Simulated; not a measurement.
# SeO3, r2SCAN: a self-consistent calculation at fixed positions

Program: an electronic-structure code (development build), plane waves with its own PAW datasets. The system is an isolated atom, molecule or cluster in a periodic box.

## Input

Lengths are in Å, energies in eV and positions fractional. Keys for the starting density, mixing and convergence are left out.

```yaml
crystal:
  lattice:
    - [12.364091, 0.0, 0.0]
    - [0.0, 10.807235, 0.0]
    - [0.0, 0.0, 12.5529]
  atoms:
    - { symbol: Se, position: [0.51244864, 0.512981368, 0.517632437] }
    - { symbol: O, position: [0.550869226, 0.548194197, 0.388975586] }
    - { symbol: O, position: [0.394915522, 0.451805803, 0.526565122] }
    - { symbol: O, position: [0.605084478, 0.519010448, 0.611024414] }
kpoints:
  mp_grid: { grid: [1, 1, 1], shift: [0.0, 0.0, 0.0] }
magnetization:
  spin_polarized: false
scf:
  occupations: { method: fermi_dirac }
  lower_state_search: "off"
hamiltonian:
  pseudopotentials: { kind: paw }
  xc: r2scan
basis:
  ecutwfc: 500
```

## Result

- Free energy: -7176.1729 eV per cell, -1794.0432 eV per atom (its zero depends on the PAW datasets)
- Energy extrapolated to zero smearing: -7176.1729 eV per cell
- Valence electrons: 34
- k-points at the start of the run: 1
- Spin: not polarised

Electrons near each atom are the smooth valence density's integral over a sphere (radii in Å: Se 1.40, O 0.95). The spheres may overlap, only waves up to 11 Å⁻¹ are summed, and the values aren't ionic charges.

| Atom | Electrons |
|---|---|
| Se 1 | 17.08 |
| O 2 | 5.54 |
| O 3 | 5.70 |
| O 4 | 5.64 |

Long-wave Fourier components of the smooth valence density, as its integral over the cell times exp(-iG·r), in electrons:

| h k l | d, Å | Re | Im |
|---|---|---|---|
| 0 0 1 | 12.553 | -30.2 | 2.62 |
| 1 0 0 | 12.364 | -30.3 | 3.09 |
| 0 1 0 | 10.807 | -32.3 | 1.93 |
| 1 0 1 | 8.809 | 26.3 | -3.52 |
| 1 0 -1 | 8.809 | 27.6 | -0.04 |
| 0 1 1 | 8.190 | 29.6 | -3.98 |
| 0 1 -1 | 8.190 | 27.8 | 1.31 |
| 1 1 0 | 8.137 | 26.6 | -5.05 |
| 1 -1 0 | 8.137 | 31.0 | -1.03 |
| 1 1 1 | 6.828 | -23.9 | 4.94 |
| 1 1 -1 | 6.828 | -23.7 | 1.57 |
| 1 -1 1 | 6.828 | -26.1 | 2.23 |
| 1 -1 -1 | 6.828 | -29.2 | -1.59 |
| 0 0 2 | 6.276 | 20.9 | -4.84 |

This state isn't known to be the ground state.
